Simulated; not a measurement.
# CSi, a composed functional: a self-consistent calculation at fixed positions

Program: an electronic-structure code (development build), plane waves with its own PAW datasets. The system is an isolated atom, molecule or cluster in a periodic box.

## Input

Lengths are in Å, energies in eV and positions fractional. Keys for the starting density, mixing and convergence are left out.

```yaml
crystal:
  lattice:
    - [12.394413, 0.0, 0.0]
    - [0.0, 12.394413, 0.0]
    - [0.0, 0.0, 12.394413]
  atoms:
    - { symbol: C, position: [0.5, 0.5, 0.365285716], spin: 1.4 }
    - { symbol: Si, position: [0.5, 0.5, 0.634714284], spin: 1.4 }
  symmetry: { detect: false, time_reversal: true }
kpoints:
  mp_grid: { grid: [1, 1, 1], shift: [0, 0, 0] }
magnetization:
  spin_polarized: true
scf:
  occupations: { method: fermi_dirac }
hamiltonian:
  pseudopotentials: { kind: paw }
  xc:
    exchange: pbe
    correlation: pbe
    exx: { coeff: 0.23, omega: 0.244 }
basis:
  ecutwfc: 420
```

## Result

- Free energy: -875.3845 eV per cell, -437.6923 eV per atom (its zero depends on the PAW datasets)
- Valence electrons: 8
- k-points at the start of the run: 1
- Spin: collinear
- Total spin moment of the cell: about 4.0 μB

Electrons near each atom are the smooth valence density's integral over a sphere (radii in Å: C 1.06, Si 1.40). The spheres may overlap, only waves up to 11 Å⁻¹ are summed, and the values aren't ionic charges. The spin moments are the program's own, from other spheres that don't overlap.

| Atom | Electrons | Spin moment, μB |
|---|---|---|
| C 1 | 2.94 | 1.93 |
| Si 2 | 2.49 | 1.11 |

Long-wave Fourier components of the smooth valence density, as its integral over the cell times exp(-iG·r), in electrons:

| h k l | d, Å | Re | Im |
|---|---|---|---|
| 0 0 1 | 12.394 | -5.01 | -0.41 |
| 0 1 0 | 12.394 | -7.52 | 0.00 |
| 1 0 0 | 12.394 | -7.52 | 0.00 |
| 0 1 1 | 8.764 | 4.71 | 0.47 |
| 0 1 -1 | 8.764 | 4.71 | -0.47 |
| 1 0 1 | 8.764 | 4.71 | 0.47 |
| 1 0 -1 | 8.764 | 4.71 | -0.47 |
| 1 1 0 | 8.764 | 6.97 | 0.00 |
| 1 -1 0 | 8.764 | 7.17 | 0.00 |
| 1 1 1 | 7.156 | -4.38 | -0.59 |
| 1 1 -1 | 7.156 | -4.38 | 0.59 |
| 1 -1 1 | 7.156 | -4.49 | -0.46 |
| 1 -1 -1 | 7.156 | -4.49 | 0.46 |
| 0 0 2 | 6.197 | -0.73 | 0.94 |

This state isn't known to be the ground state.
